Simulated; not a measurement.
# NiSnAg2Zn4, PBE: a self-consistent calculation at fixed positions

Program: an electronic-structure code (development build), plane waves with its own PAW datasets. The cell is a known structure type with other elements put in, at an estimated volume. It was generated, and needn't be a real material.

## Input

Lengths are in Å, energies in eV and positions fractional. Keys for the starting density, mixing and convergence are left out.

```yaml
crystal:
  lattice:
    - [0.0, 5.438328, 0.0]
    - [5.438328, 0.0, 0.0]
    - [2.719164, 2.719164, -5.191993]
  atoms:
    - { symbol: Ni, position: [0.0, 0.0, 0.0] }
    - { symbol: Sn, position: [0.5, 0.5, 0.0] }
    - { symbol: Ag, position: [0.25, 0.75, 0.5] }
    - { symbol: Ag, position: [0.75, 0.25, 0.5] }
    - { symbol: Zn, position: [0.377, 0.377, 0.736] }
    - { symbol: Zn, position: [0.623, 0.113, 0.264] }
    - { symbol: Zn, position: [0.887, 0.887, 0.736] }
    - { symbol: Zn, position: [0.113, 0.623, 0.264] }
kpoints:
  mp_grid: { grid: [4, 4, 4], shift: [0.0, 0.0, 0.5] }
magnetization:
  spin_polarized: false
scf:
  occupations: { method: fermi_dirac }
  lower_state_search: "off"
hamiltonian:
  pseudopotentials: { kind: paw }
  xc: pbe
basis:
  ecutwfc: 420
```

## Result

- Free energy: -40313.6672 eV per cell, -5039.2084 eV per atom (its zero depends on the PAW datasets)
- Energy extrapolated to zero smearing: -40313.5904 eV per cell
- Valence electrons: 118
- k-points at the start of the run: 11
- Spin: not polarised

Electrons near each atom are the smooth valence density's integral over a sphere (radii in Å: Ni 1.38, Sn 1.40, Ag 1.40, Zn 1.40). The spheres may overlap, only waves up to 11 Å⁻¹ are summed, and the values aren't ionic charges.

| Atom | Electrons |
|---|---|
| Ni 1 | 17.52 |
| Sn 2 | 12.52 |
| Ag 3 | 18.45 |
| Ag 4 | 18.45 |
| Zn 5 | 11.76 |
| Zn 6 | 11.76 |
| Zn 7 | 11.76 |
| Zn 8 | 11.76 |

Long-wave Fourier components of the smooth valence density, as its integral over the cell times exp(-iG·r), in electrons:

| h k l | d, Å | Re | Im |
|---|---|---|---|
| 0 0 1 | 5.192 | -8.74 | 0.00 |
| 0 1 0 | 4.818 | 5.88 | 0.00 |
| 0 1 1 | 4.818 | 5.88 | 0.00 |
| 1 0 0 | 4.818 | 5.88 | 0.00 |
| 1 0 1 | 4.818 | 5.88 | 0.00 |
| 1 1 1 | 3.845 | -4.35 | 0.00 |
| 1 -1 0 | 3.845 | -4.35 | 0.00 |
| 1 1 0 | 3.090 | 47.8 | 34.0 |
| 1 1 2 | 3.090 | 47.8 | -34.0 |
| 1 -1 1 | 3.090 | 47.8 | 34.0 |
| 1 -1 -1 | 3.090 | 47.8 | -34.0 |
| 0 1 2 | 2.920 | 4.69 | 0.00 |
| 0 1 -1 | 2.920 | 4.69 | 0.00 |
| 1 0 2 | 2.920 | 4.69 | 0.00 |

This state isn't known to be the ground state.
